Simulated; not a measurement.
# RbHgF3, r2SCAN: a self-consistent calculation at fixed positions

Program: an electronic-structure code (development build), plane waves with its own PAW datasets. The cell is strained, with displaced atoms. It was generated, and needn't be a real material.

## Input

Lengths are in Å, energies in eV and positions fractional. Keys for the starting density, mixing and convergence are left out.

```yaml
crystal:
  lattice:
    - [4.534249, -0.055921, -0.00469]
    - [-0.055921, 4.487908, -0.070763]
    - [-0.00469, -0.070763, 4.605251]
  atoms:
    - { symbol: Rb, position: [0.992515, 0.985388, 0.988938] }
    - { symbol: Hg, position: [0.556428, 0.458733, 0.505543] }
    - { symbol: F, position: [0.011619, 0.499899, 0.51405] }
    - { symbol: F, position: [0.4798, 0.01709, 0.48548] }
    - { symbol: F, position: [0.48798, 0.445486, 0.961504] }
kpoints:
  mp_grid: { grid: [4, 4, 4], shift: [0.0, 0.0, 0.5] }
magnetization:
  spin_polarized: false
scf:
  occupations: { method: fermi_dirac }
  lower_state_search: "off"
hamiltonian:
  pseudopotentials: { kind: paw }
  xc: r2scan
basis:
  ecutwfc: 500
```

## Result

- Free energy: -19536.4649 eV per cell, -3907.2930 eV per atom (its zero depends on the PAW datasets)
- Energy extrapolated to zero smearing: -19536.4649 eV per cell
- Valence electrons: 50
- k-points at the start of the run: 32
- Spin: not polarised

Electrons near each atom are the smooth valence density's integral over a sphere (radii in Å: Rb 1.40, Hg 1.40, F 0.96). The spheres may overlap, only waves up to 11 Å⁻¹ are summed, and the values aren't ionic charges.

| Atom | Electrons |
|---|---|
| Rb 1 | 7.44 |
| Hg 2 | 18.63 |
| F 3 | 6.72 |
| F 4 | 6.74 |
| F 5 | 6.71 |

Long-wave Fourier components of the smooth valence density, as the integral over the cell of the density times exp(-iG·r), in electrons:

| h k l | d, Å | Re | Im |
|---|---|---|---|
| 0 0 1 | 4.604 | -16.3 | 2.50 |
| 1 0 0 | 4.533 | -15.2 | 4.00 |
| 0 1 0 | 4.485 | -15.3 | -6.32 |
| 0 1 -1 | 3.264 | 11.7 | 4.98 |
| 1 0 -1 | 3.234 | 11.4 | -3.21 |
| 1 -1 0 | 3.229 | 9.57 | -10.2 |
| 1 0 1 | 3.226 | 11.2 | -4.08 |
| 0 1 1 | 3.164 | 12.3 | 0.05 |
| 1 1 0 | 3.150 | 11.2 | 1.96 |
| 1 -1 1 | 2.669 | 9.64 | 7.57 |
| 1 1 -1 | 2.629 | 7.52 | 1.58 |
| 1 -1 -1 | 2.618 | 8.68 | 4.00 |
| 1 1 1 | 2.571 | 6.35 | 4.94 |
| 0 0 2 | 2.302 | 25.3 | 1.88 |

This state isn't known to be the ground state.
